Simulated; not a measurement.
# Cr2Cu2Li2O8, PBE +U: a self-consistent calculation at fixed positions

Program: an electronic-structure code (development build), plane waves with its own PAW datasets. The cell is a known structure type with other elements put in, at an estimated volume. It was generated, and needn't be a real material.

## Input

Lengths are in Å, energies in eV and positions fractional. Keys for the starting density, mixing and convergence are left out.

```yaml
crystal:
  lattice:
    - [0.0, 5.80536681, 0.0]
    - [5.64749318, 0.0, 0.0]
    - [2.82374609, 2.90268341, -4.37151102]
  atoms:
    - { symbol: Cr, position: [0.625, 0.375, 0.25], spin: 3.0 }
    - { symbol: Cr, position: [0.375, 0.625, 0.75], spin: -3.0 }
    - { symbol: Cu, position: [0.0, 0.0, 0.0], spin: 1.0 }
    - { symbol: Cu, position: [0.5, 0.0, 0.0], spin: -1.0 }
    - { symbol: Li, position: [0.0, 0.0, 0.5] }
    - { symbol: Li, position: [0.0, 0.5, 0.5] }
    - { symbol: O, position: [0.25, 0.25, 0.5] }
    - { symbol: O, position: [0.75, 0.25, 0.5] }
    - { symbol: O, position: [0.75, 0.75, 0.5] }
    - { symbol: O, position: [0.25, 0.75, 0.5] }
    - { symbol: O, position: [0.25, 0.25, 0.0] }
    - { symbol: O, position: [0.25, 0.75, 0.0] }
    - { symbol: O, position: [0.75, 0.25, 0.0] }
    - { symbol: O, position: [0.75, 0.75, 0.0] }
kpoints:
  mp_grid: { grid: [4, 4, 4], shift: [0.0, 0.0, 0.5] }
magnetization:
  spin_polarized: true
scf:
  occupations: { method: fermi_dirac }
hamiltonian:
  pseudopotentials: { kind: paw }
  xc: pbe
  hubbard:
    projectors: all-electron-ortho-atomic
    sites:
      - { species: Cr, l: d, u_eff: 4.93 }
      - { species: Cu, l: d, u_eff: 6.87 }
basis:
  ecutwfc: 420
```

## Result

- Free energy: -24942.4038 eV per cell, -1781.6003 eV per atom (its zero depends on the PAW datasets)
- Energy extrapolated to zero smearing: -24942.3450 eV per cell
- Valence electrons: 120
- k-points at the start of the run: 22
- Spin: collinear
- Total spin moment of the cell: about 0.0 μB

Electrons near each atom are the smooth valence density's integral over a sphere (radii in Å: Cr 1.40, Cu 1.40, Li 1.40, O 0.95). The spheres may overlap, only waves up to 11 Å⁻¹ are summed, and the values aren't ionic charges. The spin moments are the program's own, from other spheres that don't overlap.

| Atom | Electrons | Spin moment, μB |
|---|---|---|
| Cr 1 | 14.75 | -1.53 |
| Cr 2 | 14.75 | -1.53 |
| Cu 3 | 18.77 | 0.69 |
| Cu 4 | 18.77 | 0.69 |
| Li 5 | 3.47 | 0.00 |
| Li 6 | 3.47 | 0.00 |
| O 7 | 5.61 | 0.31 |
| O 8 | 5.61 | 0.31 |
| O 9 | 5.61 | 0.31 |
| O 10 | 5.61 | 0.31 |
| O 11 | 5.69 | 0.26 |
| O 12 | 5.69 | 0.26 |
| O 13 | 5.69 | 0.26 |
| O 14 | 5.69 | 0.26 |

Long-wave Fourier components of the smooth valence density, as its integral over the cell times exp(-iG·r), in electrons:

| h k l | d, Å | Re | Im |
|---|---|---|---|
| 1 0 1 | 4.836 | 11.5 | 0.00 |
| 1 0 0 | 4.836 | -11.5 | 0.00 |
| 0 1 0 | 4.744 | 17.3 | 0.00 |
| 0 1 1 | 4.744 | 17.3 | 0.00 |
| 0 0 1 | 4.372 | 28.1 | 0.00 |
| 1 1 2 | 2.970 | -18.1 | 0.00 |
| 1 -1 1 | 2.970 | -18.1 | 0.00 |
| 1 1 0 | 2.970 | 18.1 | 0.00 |
| 1 -1 -1 | 2.970 | 18.1 | 0.00 |
| 2 0 1 | 2.903 | 6.93 | 0.00 |
| 0 2 1 | 2.824 | 42.0 | 0.00 |
| 1 0 2 | 2.605 | 15.3 | 0.00 |
| 1 0 -1 | 2.605 | -15.3 | 0.00 |
| 0 1 2 | 2.590 | 38.7 | 0.00 |

This state isn't known to be the ground state.
